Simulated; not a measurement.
# CdCl, revPBE: a self-consistent calculation at fixed positions

Program: an electronic-structure code (development build), plane waves with its own PAW datasets. The cell is a known structure type with other elements put in, then strained and with its atoms displaced. It was generated, and needn't be a real material.

## Input

Lengths are in Å, energies in eV and positions fractional. Keys for the starting density, mixing and convergence are left out.

```yaml
crystal:
  lattice:
    - [0.00303, 2.900134, 2.888424]
    - [2.881051, 0.004586, 2.886868]
    - [2.892428, 2.909955, -0.006791]
  atoms:
    - { symbol: Cd, position: [0.058734, 0.968607, 0.988094] }
    - { symbol: Cl, position: [0.527436, 0.431424, 0.560308] }
kpoints:
  mp_grid: { grid: [5, 5, 5], shift: [0.5, 0.0, 0.0] }
magnetization:
  spin_polarized: false
scf:
  occupations: { method: fermi_dirac }
  lower_state_search: "off"
hamiltonian:
  pseudopotentials: { kind: paw }
  xc: revpbe
basis:
  ecutwfc: 420
```

## Result

- Free energy: -9343.2168 eV per cell, -4671.6084 eV per atom (its zero depends on the PAW datasets)
- Energy extrapolated to zero smearing: -9343.1964 eV per cell
- Valence electrons: 27
- k-points at the start of the run: 63
- Spin: not polarised

Electrons near each atom are the smooth valence density's integral over a sphere (radii in Å: Cd 1.40, Cl 1.28). The spheres may overlap, only waves up to 11 Å⁻¹ are summed, and the values aren't ionic charges.

| Atom | Electrons |
|---|---|
| Cd 1 | 18.59 |
| Cl 2 | 6.20 |

Long-wave Fourier components of the smooth valence density, as its integral over the cell times exp(-iG·r), in electrons:

| h k l | d, Å | Re | Im |
|---|---|---|---|
| 0 0 1 | 3.351 | 10.6 | 2.55 |
| 1 1 1 | 3.341 | 10.3 | -0.91 |
| 1 0 0 | 3.336 | 9.45 | -4.49 |
| 0 1 0 | 3.334 | 10.4 | 1.15 |
| 1 0 1 | 2.903 | 15.5 | -5.59 |
| 1 1 0 | 2.891 | 16.2 | -1.37 |
| 0 1 1 | 2.885 | 15.9 | 3.68 |
| 1 1 2 | 2.051 | 10.9 | -0.93 |
| 0 1 -1 | 2.050 | 10.5 | 2.25 |
| 2 1 1 | 2.047 | 9.96 | -4.72 |
| 1 0 -1 | 2.045 | 10.1 | -3.79 |
| 1 -1 0 | 2.041 | 9.25 | -5.95 |
| 1 2 1 | 2.039 | 10.9 | 1.40 |
| 1 0 2 | 1.752 | 7.12 | -1.06 |

This state isn't known to be the ground state.
